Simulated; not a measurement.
# Sr2Co2Eu2, r2SCAN: a self-consistent calculation at fixed positions

Program: an electronic-structure code (development build), plane waves with its own PAW datasets. The cell is a known structure type with other elements put in, at an estimated volume. It was generated, and needn't be a real material.

## Input

Lengths are in Å, energies in eV and positions fractional. Keys for the starting density, mixing and convergence are left out.

```yaml
crystal:
  lattice:
    - [4.675717, 0.0, 0.0]
    - [-2.337859, 4.049294, 0.0]
    - [0.0, 0.0, 7.803089]
  atoms:
    - { symbol: Sr, position: [0.3333, 0.6667, 0.25] }
    - { symbol: Sr, position: [0.6666, 0.3333, 0.75] }
    - { symbol: Co, position: [0.3333, 0.6667, 0.75] }
    - { symbol: Co, position: [0.6666, 0.3333, 0.25] }
    - { symbol: Eu, position: [0.0, 0.0, 0.0] }
    - { symbol: Eu, position: [0.0, 0.0, 0.5] }
kpoints:
  mp_grid: { grid: [5, 5, 3], shift: [0.0, 0.0, 0.5] }
magnetization:
  spin_polarized: false
scf:
  occupations: { method: gaussian, width: 0.0502 }
  lower_state_search: standard
hamiltonian:
  pseudopotentials: { kind: paw }
  xc: r2scan
basis:
  ecutwfc: 500
```

## Result

- Free energy: -34914.3917 eV per cell, -5819.0653 eV per atom (its zero depends on the PAW datasets)
- Energy extrapolated to zero smearing: -34914.3853 eV per cell
- Valence electrons: 88
- k-points at the start of the run: 38 (the crystal's symmetry wasn't imposed)
- Spin: not polarised

Electrons near each atom are the smooth valence density's integral over a sphere (radii in Å: Sr 1.40, Co 1.39, Eu 1.40). The spheres may overlap, only waves up to 11 Å⁻¹ are summed, and the values aren't ionic charges.

| Atom | Electrons |
|---|---|
| Sr 1 | 8.31 |
| Sr 2 | 8.31 |
| Co 3 | 16.51 |
| Co 4 | 16.51 |
| Eu 5 | 14.72 |
| Eu 6 | 14.72 |

Long-wave Fourier components of the smooth valence density, as its integral over the cell times exp(-iG·r), in electrons:

| h k l | d, Å | Re | Im |
|---|---|---|---|
| 0 1 0 | 4.049 | 3.25 | 0.00 |
| 1 -1 0 | 4.049 | 3.24 | -0.01 |
| 1 0 0 | 4.049 | 3.24 | -0.01 |
| 0 0 2 | 3.901 | -16.9 | 0.00 |
| 0 1 1 | 3.594 | -14.2 | 0.00 |
| 0 1 -1 | 3.594 | 14.2 | 0.00 |
| 1 -1 1 | 3.594 | -14.2 | 0.00 |
| 1 -1 -1 | 3.594 | 14.2 | 0.00 |
| 1 0 1 | 3.594 | 14.2 | 0.00 |
| 1 0 -1 | 3.594 | -14.2 | 0.00 |
| 0 1 2 | 2.810 | 34.3 | 0.00 |
| 0 1 -2 | 2.810 | 34.3 | 0.00 |
| 1 -1 2 | 2.810 | 34.4 | 0.01 |
| 1 -1 -2 | 2.810 | 34.4 | 0.01 |

This state isn't known to be the ground state.
